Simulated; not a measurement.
# S8Mg2Sm4, r2SCAN: a self-consistent calculation at fixed positions

Program: an electronic-structure code (development build), plane waves with its own PAW datasets. The cell is a known structure type with other elements put in, at an estimated volume. It was generated, and needn't be a real material.

## Input

Lengths are in Å, energies in eV and positions fractional. Keys for the starting density, mixing and convergence are left out.

```yaml
crystal:
  lattice:
    - [0.0, 5.602136, 5.602136]
    - [5.602136, 0.0, 5.602136]
    - [5.602136, 5.602136, 0.0]
  atoms:
    - { symbol: S, position: [0.383, 0.383, 0.383] }
    - { symbol: S, position: [0.399, 0.867, 0.867] }
    - { symbol: S, position: [0.383, 0.383, 0.851] }
    - { symbol: S, position: [0.867, 0.399, 0.867] }
    - { symbol: S, position: [0.851, 0.383, 0.383] }
    - { symbol: S, position: [0.867, 0.867, 0.867] }
    - { symbol: S, position: [0.383, 0.851, 0.383] }
    - { symbol: S, position: [0.867, 0.867, 0.399] }
    - { symbol: Mg, position: [0.0, 0.0, 0.0] }
    - { symbol: Mg, position: [0.25, 0.25, 0.25] }
    - { symbol: Sm, position: [0.625, 0.625, 0.625] }
    - { symbol: Sm, position: [0.125, 0.625, 0.625] }
    - { symbol: Sm, position: [0.625, 0.625, 0.125] }
    - { symbol: Sm, position: [0.625, 0.125, 0.625] }
kpoints:
  mp_grid: { grid: [3, 3, 3], shift: [0.0, 0.0, 0.0] }
magnetization:
  spin_polarized: false
scf:
  occupations: { method: fermi_dirac }
  lower_state_search: standard
hamiltonian:
  pseudopotentials: { kind: paw }
  xc: r2scan
basis:
  ecutwfc: 500
```

## Result

- Free energy: -44139.6032 eV per cell, -3152.8288 eV per atom (its zero depends on the PAW datasets)
- Energy extrapolated to zero smearing: -44139.1624 eV per cell
- Valence electrons: 132
- k-points at the start of the run: 14 (the crystal's symmetry wasn't imposed)
- Spin: not polarised

Electrons near each atom are the smooth valence density's integral over a sphere (radii in Å: S 1.32, Mg 1.40, Sm 1.40). The spheres may overlap, only waves up to 11 Å⁻¹ are summed, and the values aren't ionic charges.

| Atom | Electrons |
|---|---|
| S 1 | 5.46 |
| S 2 | 5.46 |
| S 3 | 5.46 |
| S 4 | 5.46 |
| S 5 | 5.46 |
| S 6 | 5.46 |
| S 7 | 5.46 |
| S 8 | 5.46 |
| Mg 9 | 8.77 |
| Mg 10 | 8.77 |
| Sm 11 | 13.72 |
| Sm 12 | 13.72 |
| Sm 13 | 13.72 |
| Sm 14 | 13.72 |

Long-wave Fourier components of the smooth valence density, as its integral over the cell times exp(-iG·r), in electrons:

| h k l | d, Å | Re | Im |
|---|---|---|---|
| 0 1 0 | 6.469 | -12.4 | 12.4 |
| 1 0 0 | 6.469 | -12.4 | 12.4 |
| 0 0 1 | 6.469 | -12.4 | 12.4 |
| 1 1 1 | 6.469 | -12.4 | -12.4 |
| 0 1 -1 | 3.961 | 15.8 | 0.00 |
| 1 0 -1 | 3.961 | 15.8 | 0.00 |
| 1 1 2 | 3.961 | 15.8 | 0.00 |
| 1 2 1 | 3.961 | 15.8 | 0.00 |
| 1 -1 0 | 3.961 | 15.8 | 0.00 |
| 2 1 1 | 3.961 | 15.8 | 0.00 |
| 0 2 1 | 3.378 | 20.4 | 20.4 |
| 1 2 0 | 3.378 | 20.4 | 20.4 |
| 2 0 1 | 3.378 | 20.4 | 20.4 |
| 2 1 0 | 3.378 | 20.4 | 20.4 |

This state isn't known to be the ground state.
